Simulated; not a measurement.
# F6TiCo, PBE +U: a self-consistent calculation at fixed positions

Program: an electronic-structure code (development build), plane waves with its own PAW datasets. The cell is a known structure type with other elements put in, at an estimated volume. It was generated, and needn't be a real material.

## Input

Lengths are in Å, energies in eV and positions fractional. Keys for the starting density, mixing and convergence are left out.

```yaml
crystal:
  lattice:
    - [5.06506551, 0.0, 0.0]
    - [-2.53253325, 4.38647908, 0.0]
    - [-2.53253325, 1.46215936, 4.46973125]
  atoms:
    - { symbol: F, position: [0.385, 0.96, 0.21] }
    - { symbol: F, position: [0.04, 0.215, 0.21] }
    - { symbol: F, position: [0.785, 0.615, 0.21] }
    - { symbol: F, position: [0.615, 0.04, 0.79] }
    - { symbol: F, position: [0.96, 0.785, 0.79] }
    - { symbol: F, position: [0.215, 0.385, 0.79] }
    - { symbol: Ti, position: [0.0, 0.0, 0.0], spin: 1, spin_axis: [-0.47414, 0.27374, 0.83682] }
    - { symbol: Co, position: [0.5, 0.5, 0.5], spin: -3, spin_axis: [-0.47414, 0.27374, 0.83682] }
kpoints:
  mp_grid: { grid: [4, 4, 4], shift: [0.0, 0.0, 0.5] }
magnetization:
  noncollinear: true
  spin_orbit: false
scf:
  occupations: { method: methfessel_paxton, width: 0.1089 }
hamiltonian:
  pseudopotentials: { kind: paw }
  xc: pbe
  hubbard:
    projectors: all-electron-ortho-atomic
    sites:
      - { species: Co, l: d, u_eff: 5.2 }
      - { species: Ti, l: d, u_eff: 3.34 }
basis:
  ecutwfc: 420
```

## Result

- Free energy: -12476.2725 eV per cell, -1559.5341 eV per atom (its zero depends on the PAW datasets)
- Energy extrapolated to zero smearing: -12476.2725 eV per cell
- Valence electrons: 71
- k-points at the start of the run: 32
- Spin: spinor wavefunctions
- Total spin moment of the cell: about (1.4, -0.8, -2.5) μB

Electrons near each atom are the smooth valence density's integral over a sphere (radii in Å: F 0.96, Ti 1.40, Co 1.39). The spheres may overlap, only waves up to 11 Å⁻¹ are summed, and the values aren't ionic charges. The spin moments are the program's own, under a smooth weight round each atom that overlaps its neighbours', so an atom can show some of a neighbour's spin and they needn't add up to the total.

| Atom | Electrons | Spin moment (x, y, z), μB |
|---|---|---|
| F 1 | 6.76 | 0.02, -0.01, -0.04 |
| F 2 | 6.76 | 0.02, -0.01, -0.04 |
| F 3 | 6.76 | 0.02, -0.01, -0.04 |
| F 4 | 6.76 | 0.02, -0.01, -0.04 |
| F 5 | 6.76 | 0.02, -0.01, -0.04 |
| F 6 | 6.76 | 0.02, -0.01, -0.04 |
| Ti 7 | 13.60 | 0.01, 0.00, -0.01 |
| Co 8 | 15.46 | 1.29, -0.75, -2.28 |

Eigenvalues of the Hubbard occupation matrices (spin and orbital together):

- Ti 7 3d: 0.16 0.16 0.16 0.16 0.16 0.16 0.27 0.27 0.27 0.27
- Co 8 3d: 0.01 0.05 0.05 1.00 1.00 1.00 1.00 1.00 1.00 1.00

Long-wave Fourier components of the smooth valence density, as its integral over the cell times exp(-iG·r), in electrons:

| h k l | d, Å | Re | Im |
|---|---|---|---|
| 0 0 1 | 4.470 | 4.20 | 0.00 |
| 0 1 0 | 4.169 | 0.20 | 0.00 |
| 1 -1 -1 | 4.169 | 0.20 | 0.00 |
| 1 0 0 | 4.169 | 0.20 | 0.00 |
| 0 1 1 | 3.671 | 21.9 | 0.00 |
| 1 -1 0 | 3.671 | 21.9 | 0.00 |
| 1 0 -1 | 3.671 | 21.9 | 0.00 |
| 0 1 -1 | 2.663 | 19.8 | 0.00 |
| 1 -1 -2 | 2.663 | 19.8 | 0.00 |
| 1 0 1 | 2.663 | 19.8 | 0.00 |
| 1 -2 -1 | 2.533 | 3.57 | 0.00 |
| 1 1 0 | 2.533 | 3.57 | 0.00 |
| 2 -1 -1 | 2.533 | 3.57 | 0.00 |
| 0 1 2 | 2.288 | -8.84 | 0.00 |

This state isn't known to be the ground state.
